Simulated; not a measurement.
# SrGe2Cd2, PBE +U with spin-orbit coupling: a self-consistent calculation at fixed positions

Program: an electronic-structure code (development build), plane waves with its own PAW datasets. The cell is strained, with displaced atoms. It was generated, and needn't be a real material.

## Input

Lengths are in Å, energies in eV and positions fractional. Keys for the starting density, mixing and convergence are left out.

```yaml
crystal:
  lattice:
    - [-0.005395, 4.581102, -0.052653]
    - [4.674013, -0.005395, 0.102022]
    - [2.204209, 2.354998, -5.720848]
  atoms:
    - { symbol: Sr, position: [0.055342, 0.066267, 0.96461] }
    - { symbol: Ge, position: [0.399323, 0.402424, 0.21086] }
    - { symbol: Ge, position: [0.544291, 0.600382, 0.794773] }
    - { symbol: Cd, position: [0.757012, 0.296535, 0.457677] }
    - { symbol: Cd, position: [0.280961, 0.750289, 0.495475] }
kpoints:
  mp_grid: { grid: [4, 4, 3], shift: [0.5, 0.0, 0.0] }
magnetization:
  noncollinear: true
  spin_orbit: true
scf:
  occupations: { method: gaussian, width: 0.0583 }
hamiltonian:
  pseudopotentials: { kind: paw_fr }
  xc: pbe
  hubbard:
    projectors: all-electron-ortho-atomic
    sites: [{ species: Cd, l: d, u_eff: 3.09 }]
    double_counting: amf
basis:
  ecutwfc: 420
```

## Result

- Free energy: -28650.2745 eV per cell, -5730.0549 eV per atom (its zero depends on the PAW datasets)
- Energy extrapolated to zero smearing: -28650.2721 eV per cell
- Valence electrons: 78
- k-points at the start of the run: 24
- Spin: spinor wavefunctions, with every site's spin moment under 0.01 μB

Electrons near each atom are the smooth valence density's integral over a sphere (radii in Å: Sr 1.40, Ge 1.40, Cd 1.40). The spheres may overlap, only waves up to 11 Å⁻¹ are summed, and the values aren't ionic charges.

| Atom | Electrons |
|---|---|
| Sr 1 | 8.05 |
| Ge 2 | 12.99 |
| Ge 3 | 12.98 |
| Cd 4 | 18.78 |
| Cd 5 | 18.79 |

Eigenvalues of the Hubbard occupation matrices (spin and orbital together):

- Cd 4 4d: 0.99 0.99 0.99 0.99 1.00 1.00 1.00 1.00 1.00 1.00
- Cd 5 4d: 0.99 0.99 0.99 0.99 1.00 1.00 1.00 1.00 1.00 1.00

Long-wave Fourier components of the smooth valence density, as its integral over the cell times exp(-iG·r), in electrons:

| h k l | d, Å | Re | Im |
|---|---|---|---|
| 0 0 1 | 5.740 | -20.8 | -3.53 |
| 0 1 0 | 4.395 | -17.5 | -1.80 |
| 1 0 1 | 4.288 | -2.29 | -3.06 |
| 0 1 1 | 4.261 | -10.6 | -0.79 |
| 1 0 0 | 4.221 | -16.5 | -5.49 |
| 1 -1 0 | 3.273 | -3.06 | 3.28 |
| 1 1 1 | 3.268 | -4.40 | 3.72 |
| 0 1 -1 | 3.027 | 17.4 | -4.77 |
| 1 0 2 | 2.971 | 7.07 | 0.51 |
| 1 0 -1 | 2.904 | 6.17 | -1.40 |
| 1 -1 1 | 2.903 | 30.5 | 5.89 |
| 0 1 2 | 2.898 | 14.6 | 0.14 |
| 0 0 2 | 2.870 | 11.8 | 9.83 |
| 1 1 0 | 2.858 | 36.9 | -8.29 |

This state isn't known to be the ground state.
